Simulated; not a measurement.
# Rb2PbCl5Zn, a composed functional: a self-consistent calculation at fixed positions

Program: an electronic-structure code (development build), plane waves with its own PAW datasets. The cell is a crystal's, with a point defect. It was generated, and needn't be a real material.

## Input

Lengths are in Å, energies in eV and positions fractional. Keys for the starting density, mixing and convergence are left out.

```yaml
crystal:
  lattice:
    - [-0.066698, 5.023734, 5.02588]
    - [4.977042, 0.116354, 4.842828]
    - [5.08271, 4.94635, 0.010685]
  atoms:
    - { symbol: Rb, position: [0.248271, 0.256437, 0.244324] }
    - { symbol: Rb, position: [0.74667, 0.791389, 0.71822] }
    - { symbol: Pb, position: [0.011672, 0.001826, 0.993475] }
    - { symbol: Cl, position: [0.751114, 0.240252, 0.251611] }
    - { symbol: Cl, position: [0.253872, 0.760641, 0.238894] }
    - { symbol: Cl, position: [0.214324, 0.775057, 0.755503] }
    - { symbol: Cl, position: [0.76393, 0.234842, 0.76671] }
    - { symbol: Zn, position: [0.231436, 0.245584, 0.76683] }
    - { symbol: Cl, position: [0.776914, 0.752419, 0.222916] }
kpoints:
  mp_grid: { grid: [3, 3, 3], shift: [0.0, 0.0, 0.5] }
magnetization:
  spin_polarized: false
scf:
  occupations: { method: gaussian, width: 0.0484 }
  lower_state_search: "off"
hamiltonian:
  pseudopotentials: { kind: paw }
  xc: { exchange: { b88: 0.19, pbe: 0.81 }, correlation: pbesol }
basis:
  ecutwfc: 420
```

## Result

- Free energy: -27233.3908 eV per cell, -3025.9323 eV per atom (its zero depends on the PAW datasets)
- Energy extrapolated to zero smearing: -27233.3887 eV per cell
- Valence electrons: 79
- k-points at the start of the run: 14
- Spin: not polarised

Electrons near each atom are the smooth valence density's integral over a sphere (radii in Å: Rb 1.40, Pb 1.40, Cl 1.28, Zn 1.40). The spheres may overlap, only waves up to 11 Å⁻¹ are summed, and the values aren't ionic charges.

| Atom | Electrons |
|---|---|
| Rb 1 | 7.45 |
| Rb 2 | 7.45 |
| Pb 3 | 12.53 |
| Cl 4 | 6.25 |
| Cl 5 | 6.27 |
| Cl 6 | 6.31 |
| Cl 7 | 6.32 |
| Zn 8 | 11.22 |
| Cl 9 | 6.29 |

Long-wave Fourier components of the smooth valence density, as its integral over the cell times exp(-iG·r), in electrons:

| h k l | d, Å | Re | Im |
|---|---|---|---|
| 1 0 0 | 5.867 | 15.3 | -5.40 |
| 1 1 1 | 5.765 | 12.0 | -5.26 |
| 0 0 1 | 5.742 | 13.5 | 5.04 |
| 0 1 0 | 5.584 | 15.3 | -5.16 |
| 0 1 1 | 5.061 | 13.7 | 1.54 |
| 1 1 0 | 4.924 | 4.47 | 0.51 |
| 1 0 1 | 4.924 | 13.7 | -0.20 |
| 1 0 -1 | 3.592 | 5.75 | -4.12 |
| 2 1 1 | 3.553 | 5.25 | 0.54 |
| 1 1 2 | 3.545 | 14.8 | 1.55 |
| 1 -1 0 | 3.514 | 14.9 | 0.55 |
| 1 2 1 | 3.469 | 4.80 | -2.96 |
| 0 1 -1 | 3.415 | 4.61 | -3.91 |
| 1 -1 -1 | 3.070 | 9.20 | -6.13 |

This state isn't known to be the ground state.
